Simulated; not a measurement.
# Cd2As2F7, PBE: a self-consistent calculation at fixed positions

Program: an electronic-structure code (development build), plane waves with its own PAW datasets. The cell is a known structure type with other elements put in, then strained and with its atoms displaced. It was generated, and needn't be a real material.

## Input

Lengths are in Å, energies in eV and positions fractional. Keys for the starting density, mixing and convergence are left out.

```yaml
crystal:
  lattice:
    - [3.624806, 4.728218, -0.006178]
    - [3.604361, -4.712506, 0.004411]
    - [1.031703, 0.007807, -4.917473]
  atoms:
    - { symbol: Cd, position: [0.302866, 0.708608, 0.495901] }
    - { symbol: Cd, position: [0.689138, 0.297043, 0.500736] }
    - { symbol: As, position: [0.229432, 0.219572, 0.093849] }
    - { symbol: As, position: [0.786622, 0.778681, 0.908869] }
    - { symbol: F, position: [0.991022, 0.991844, 0.011318] }
    - { symbol: F, position: [0.387278, 0.373567, 0.787228] }
    - { symbol: F, position: [0.616705, 0.610892, 0.212802] }
    - { symbol: F, position: [0.391844, 0.073484, 0.280656] }
    - { symbol: F, position: [0.924001, 0.610373, 0.721505] }
    - { symbol: F, position: [0.614117, 0.918434, 0.730448] }
    - { symbol: F, position: [0.074266, 0.388575, 0.272913] }
kpoints:
  mp_grid: { grid: [3, 3, 4], shift: [0.0, 0.0, 0.5] }
magnetization:
  spin_polarized: false
scf:
  occupations: { method: fermi_dirac }
  lower_state_search: "off"
hamiltonian:
  pseudopotentials: { kind: paw }
  xc: pbe
basis:
  ecutwfc: 420
```

## Result

- Free energy: -31868.1949 eV per cell, -2897.1086 eV per atom (its zero depends on the PAW datasets)
- Energy extrapolated to zero smearing: -31868.1544 eV per cell
- Valence electrons: 119
- k-points at the start of the run: 18
- Spin: not polarised

Electrons near each atom are the smooth valence density's integral over a sphere (radii in Å: Cd 1.40, As 1.40, F 0.96). The spheres may overlap, only waves up to 11 Å⁻¹ are summed, and the values aren't ionic charges.

| Atom | Electrons |
|---|---|
| Cd 1 | 18.75 |
| Cd 2 | 18.74 |
| As 3 | 15.93 |
| As 4 | 16.33 |
| F 5 | 6.93 |
| F 6 | 6.81 |
| F 7 | 6.79 |
| F 8 | 6.82 |
| F 9 | 6.80 |
| F 10 | 6.80 |
| F 11 | 6.77 |

Long-wave Fourier components of the smooth valence density, as its integral over the cell times exp(-iG·r), in electrons:

| h k l | d, Å | Re | Im |
|---|---|---|---|
| 1 0 0 | 5.672 | -9.41 | 0.19 |
| 0 1 0 | 5.651 | -6.53 | 0.32 |
| 0 0 1 | 4.917 | -8.06 | -0.96 |
| 1 -1 0 | 4.720 | 6.55 | -3.02 |
| 1 0 1 | 4.065 | -0.14 | 0.90 |
| 0 1 1 | 4.051 | -1.32 | 0.09 |
| 1 1 0 | 3.537 | -6.45 | 1.59 |
| 1 0 -1 | 3.443 | 33.9 | 0.49 |
| 0 1 -1 | 3.442 | 31.0 | 0.30 |
| 1 -1 1 | 3.409 | 51.3 | 0.53 |
| 1 -1 -1 | 3.401 | 50.5 | 0.24 |
| 1 1 1 | 3.200 | -54.4 | 0.36 |
| 2 -1 0 | 2.879 | 19.9 | 2.26 |
| 1 -2 0 | 2.871 | 20.0 | 1.53 |

This state isn't known to be the ground state.
